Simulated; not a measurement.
# Sb4Yb2Mg4, PBE +U: a self-consistent calculation at fixed positions

Program: an electronic-structure code (development build), plane waves with its own PAW datasets. The cell matches entry 7222677 of the Crystallography Open Database, at 1.017 times its volume per atom.

## Input

Lengths are in Å, energies in eV and positions fractional. Keys for the starting density, mixing and convergence are left out.

```yaml
crystal:
  lattice:
    - [2.33838216, 4.05019859, 0.0]
    - [-2.33838216, 4.05019859, 7.58339849]
    - [4.67676432, 0.0, 7.58339849]
  atoms:
    - { symbol: Sb, position: [0.377355, 0.955945, 0.289345] }
    - { symbol: Sb, position: [0.877355, 0.455945, 0.789345] }
    - { symbol: Sb, position: [0.122645, 0.544055, 0.210655] }
    - { symbol: Sb, position: [0.622645, 0.044055, 0.710655] }
    - { symbol: Yb, position: [0.0, 0.0, 0.0] }
    - { symbol: Yb, position: [0.5, 0.5, 0.5] }
    - { symbol: Mg, position: [0.18415, 0.14915, 0.48255] }
    - { symbol: Mg, position: [0.68415, 0.64915, 0.98255] }
    - { symbol: Mg, position: [0.31585, 0.35085, 0.01745] }
    - { symbol: Mg, position: [0.81585, 0.85085, 0.51745] }
kpoints:
  mp_grid: { grid: [4, 3, 3], shift: [0.5, 0.5, 0.5] }
magnetization:
  spin_polarized: true
scf:
  occupations: { method: fermi_dirac, width: 0.0265 }
hamiltonian:
  pseudopotentials: { kind: paw }
  xc: pbe
  hubbard:
    projectors: all-electron-ortho-atomic
    sites: [{ species: Yb, l: f, u_eff: 7.27 }]
basis:
  ecutwfc: 420
```

## Result

- Free energy: -61229.5648 eV per cell, -6122.9565 eV per atom (its zero depends on the PAW datasets)
- Energy extrapolated to zero smearing: -61229.5648 eV per cell
- Valence electrons: 148
- k-points at the start of the run: 18
- Spin: collinear, with every site's spin moment under 0.01 μB

Electrons near each atom are the smooth valence density's integral over a sphere (radii in Å: Sb 1.40, Yb 1.40, Mg 1.40). The spheres may overlap, only waves up to 11 Å⁻¹ are summed, and the values aren't ionic charges.

| Atom | Electrons |
|---|---|
| Sb 1 | 13.27 |
| Sb 2 | 13.27 |
| Sb 3 | 13.27 |
| Sb 4 | 13.27 |
| Yb 5 | 22.05 |
| Yb 6 | 22.05 |
| Mg 7 | 8.90 |
| Mg 8 | 8.90 |
| Mg 9 | 8.90 |
| Mg 10 | 8.90 |

Long-wave Fourier components of the smooth valence density, as its integral over the cell times exp(-iG·r), in electrons:

| h k l | d, Å | Re | Im |
|---|---|---|---|
| 0 1 1 | 7.583 | 21.1 | 0.00 |
| 1 1 0 | 4.050 | 0.12 | 0.00 |
| 1 0 1 | 4.050 | 0.12 | 0.00 |
| 0 1 -1 | 4.050 | 0.07 | 0.00 |
| 0 2 2 | 3.792 | -7.89 | 0.00 |
| 1 0 -1 | 3.573 | 61.8 | 0.00 |
| 1 1 2 | 3.573 | 61.8 | 0.00 |
| 1 -1 0 | 3.573 | 29.8 | 0.00 |
| 1 2 1 | 3.573 | 29.8 | 0.00 |
| 0 0 2 | 3.573 | 29.8 | 0.00 |
| 0 2 0 | 3.573 | 61.8 | 0.00 |
| 1 -1 -2 | 2.768 | 74.3 | 0.00 |
| 1 -2 -1 | 2.768 | 24.0 | 0.00 |
| 1 2 3 | 2.768 | 74.3 | 0.00 |

This state isn't known to be the ground state.
